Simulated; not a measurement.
# RbCu, PBE: a self-consistent calculation at fixed positions

Program: an electronic-structure code (development build), plane waves with its own PAW datasets. The cell is a known structure type with other elements put in, then strained and with its atoms displaced. It was generated, and needn't be a real material.

## Input

Lengths are in Å, energies in eV and positions fractional. Keys for the starting density, mixing and convergence are left out.

```yaml
crystal:
  lattice:
    - [-0.013373, 3.18216, 3.214125]
    - [3.191401, 0.012418, 3.188334]
    - [3.187428, 3.152396, 0.016391]
  atoms:
    - { symbol: Rb, position: [0.978433, 0.930069, 0.022608] }
    - { symbol: Cu, position: [0.507467, 0.478889, 0.511486] }
kpoints:
  mp_grid: { grid: [5, 5, 5], shift: [0.5, 0.0, 0.0] }
magnetization:
  spin_polarized: false
scf:
  occupations: { method: fermi_dirac }
  lower_state_search: "off"
hamiltonian:
  pseudopotentials: { kind: paw }
  xc: pbe
basis:
  ecutwfc: 420
```

## Result

- Free energy: -9891.0924 eV per cell, -4945.5462 eV per atom (its zero depends on the PAW datasets)
- Energy extrapolated to zero smearing: -9891.0919 eV per cell
- Valence electrons: 28
- k-points at the start of the run: 63
- Spin: not polarised

Electrons near each atom are the smooth valence density's integral over a sphere (radii in Å: Rb 1.40, Cu 1.40). The spheres may overlap, only waves up to 11 Å⁻¹ are summed, and the values aren't ionic charges.

| Atom | Electrons |
|---|---|
| Rb 1 | 7.52 |
| Cu 2 | 18.24 |

Long-wave Fourier components of the smooth valence density, as its integral over the cell times exp(-iG·r), in electrons:

| h k l | d, Å | Re | Im |
|---|---|---|---|
| 1 0 0 | 3.702 | -10.7 | 1.45 |
| 1 1 1 | 3.682 | -11.1 | 1.96 |
| 0 1 0 | 3.663 | -11.0 | 0.10 |
| 0 0 1 | 3.656 | -10.7 | 0.41 |
| 0 1 1 | 3.196 | 19.3 | 2.23 |
| 1 1 0 | 3.193 | 18.8 | 3.72 |
| 1 0 1 | 3.161 | 19.3 | -1.81 |
| 1 0 -1 | 2.262 | 14.9 | 1.01 |
| 2 1 1 | 2.261 | 14.6 | 0.95 |
| 1 2 1 | 2.256 | 14.0 | 3.75 |
| 1 -1 0 | 2.253 | 14.7 | -2.98 |
| 1 1 2 | 2.241 | 14.8 | -0.01 |
| 0 1 -1 | 2.232 | 14.2 | 3.87 |
| 2 1 0 | 1.933 | -9.84 | 0.66 |

This state isn't known to be the ground state.
